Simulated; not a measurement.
# HgAg2Pb4, r2SCAN: a self-consistent calculation at fixed positions

Program: an electronic-structure code (development build), plane waves with its own PAW datasets. The cell is a known structure type with other elements put in, at an estimated volume, with no exact symmetry. It was generated, and needn't be a real material.

## Input

Lengths are in Å, energies in eV and positions fractional. Keys for the starting density, mixing and convergence are left out.

```yaml
crystal:
  lattice:
    - [5.98846158, -0.01639129, -0.05343969]
    - [-0.01639129, 5.90676456, 0.07744438]
    - [-0.05343969, 0.07744438, 5.99064262]
  atoms:
    - { symbol: Hg, position: [0.981006, 0.978101, 0.979238] }
    - { symbol: Ag, position: [0.947254, 0.489065, 0.524705] }
    - { symbol: Ag, position: [0.48463, 0.983733, 0.511457] }
    - { symbol: Pb, position: [0.248909, 0.293381, 0.234353] }
    - { symbol: Pb, position: [0.248435, 0.743228, 0.760521] }
    - { symbol: Pb, position: [0.751713, 0.759011, 0.217693] }
    - { symbol: Pb, position: [0.730887, 0.258096, 0.754322] }
kpoints:
  mp_grid: { grid: [3, 3, 3], shift: [0.0, 0.5, 0.0] }
magnetization:
  spin_polarized: false
scf:
  occupations: { method: fermi_dirac }
  lower_state_search: "off"
hamiltonian:
  pseudopotentials: { kind: paw }
  xc: r2scan
basis:
  ecutwfc: 500
```

## Result

- Free energy: -76712.6295 eV per cell, -10958.9471 eV per atom (its zero depends on the PAW datasets)
- Energy extrapolated to zero smearing: -76712.5557 eV per cell
- Valence electrons: 114
- k-points at the start of the run: 14
- Spin: not polarised

Electrons near each atom are the smooth valence density's integral over a sphere (radii in Å: Hg 1.40, Ag 1.40, Pb 1.40). The spheres may overlap, only waves up to 11 Å⁻¹ are summed, and the values aren't ionic charges.

| Atom | Electrons |
|---|---|
| Hg 1 | 19.07 |
| Ag 2 | 18.39 |
| Ag 3 | 18.27 |
| Pb 4 | 11.96 |
| Pb 5 | 12.19 |
| Pb 6 | 12.24 |
| Pb 7 | 12.29 |

Long-wave Fourier components of the smooth valence density, as its integral over the cell times exp(-iG·r), in electrons:

| h k l | d, Å | Re | Im |
|---|---|---|---|
| 0 0 1 | 5.988 | -11.7 | 6.42 |
| 1 0 0 | 5.988 | 15.5 | 5.88 |
| 0 1 0 | 5.905 | 13.7 | 3.39 |
| 1 0 -1 | 4.272 | 17.3 | -2.86 |
| 0 1 1 | 4.260 | 15.1 | 4.97 |
| 1 -1 0 | 4.215 | -14.8 | -2.35 |
| 1 0 1 | 4.197 | 15.2 | 0.91 |
| 1 1 0 | 4.194 | -13.6 | -0.58 |
| 0 1 -1 | 4.151 | 14.9 | 1.12 |
| 1 -1 -1 | 3.498 | 38.2 | 38.4 |
| 1 1 1 | 3.445 | 39.9 | 44.0 |
| 1 1 -1 | 3.425 | 35.1 | -20.0 |
| 1 -1 1 | 3.398 | 46.4 | -30.6 |
| 0 0 2 | 2.994 | 7.46 | -5.48 |

This state isn't known to be the ground state.
